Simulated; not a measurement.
# Ni2Ge2Nd, PBE: a self-consistent calculation at fixed positions

Program: an electronic-structure code (development build), plane waves with its own PAW datasets. The cell is a known structure type with other elements put in, then strained and with its atoms displaced. It was generated, and needn't be a real material.

## Input

Lengths are in Å, energies in eV and positions fractional. Keys for the starting density, mixing and convergence are left out.

```yaml
crystal:
  lattice:
    - [0.080118, 4.223574, 0.007534]
    - [4.11367, 0.080118, -0.037327]
    - [2.143541, 2.142431, -5.035949]
  atoms:
    - { symbol: Ni, position: [0.724019, 0.366218, 0.4458] }
    - { symbol: Ni, position: [0.204988, 0.739781, 0.533865] }
    - { symbol: Ge, position: [0.312059, 0.316486, 0.300163] }
    - { symbol: Ge, position: [0.620608, 0.632157, 0.709599] }
    - { symbol: Nd, position: [0.059636, 0.022221, 0.00029] }
kpoints:
  mp_grid: { grid: [5, 5, 4], shift: [0.0, 0.0, 0.5] }
magnetization:
  spin_polarized: false
scf:
  occupations: { method: fermi_dirac, width: 0.0392 }
  lower_state_search: "off"
hamiltonian:
  pseudopotentials: { kind: paw }
  xc: pbe
basis:
  ecutwfc: 420
```

## Result

- Free energy: -27600.7389 eV per cell, -5520.1478 eV per atom (its zero depends on the PAW datasets)
- Energy extrapolated to zero smearing: -27600.6705 eV per cell
- Valence electrons: 78
- k-points at the start of the run: 50
- Spin: not polarised

Electrons near each atom are the smooth valence density's integral over a sphere (radii in Å: Ni 1.38, Ge 1.40, Nd 1.40). The spheres may overlap, only waves up to 11 Å⁻¹ are summed, and the values aren't ionic charges.

| Atom | Electrons |
|---|---|
| Ni 1 | 18.02 |
| Ni 2 | 17.99 |
| Ge 3 | 13.32 |
| Ge 4 | 13.31 |
| Nd 5 | 11.53 |

Long-wave Fourier components of the smooth valence density, as its integral over the cell times exp(-iG·r), in electrons:

| h k l | d, Å | Re | Im |
|---|---|---|---|
| 0 0 1 | 5.020 | -27.5 | -1.81 |
| 1 0 0 | 3.897 | -2.41 | -5.43 |
| 1 0 1 | 3.885 | 0.55 | -3.86 |
| 0 1 1 | 3.829 | -2.24 | -4.03 |
| 0 1 0 | 3.780 | -14.5 | 0.72 |
| 1 1 1 | 3.003 | -3.09 | 4.52 |
| 1 -1 0 | 2.890 | 3.48 | -13.9 |
| 1 0 -1 | 2.628 | 13.2 | 0.74 |
| 0 1 2 | 2.619 | 25.3 | 0.04 |
| 1 0 2 | 2.617 | 9.92 | -3.68 |
| 1 1 2 | 2.589 | 26.6 | -3.16 |
| 0 1 -1 | 2.572 | 36.1 | -3.57 |
| 1 1 0 | 2.566 | 20.6 | -7.49 |
| 1 -1 -1 | 2.522 | 22.2 | 10.2 |

This state isn't known to be the ground state.
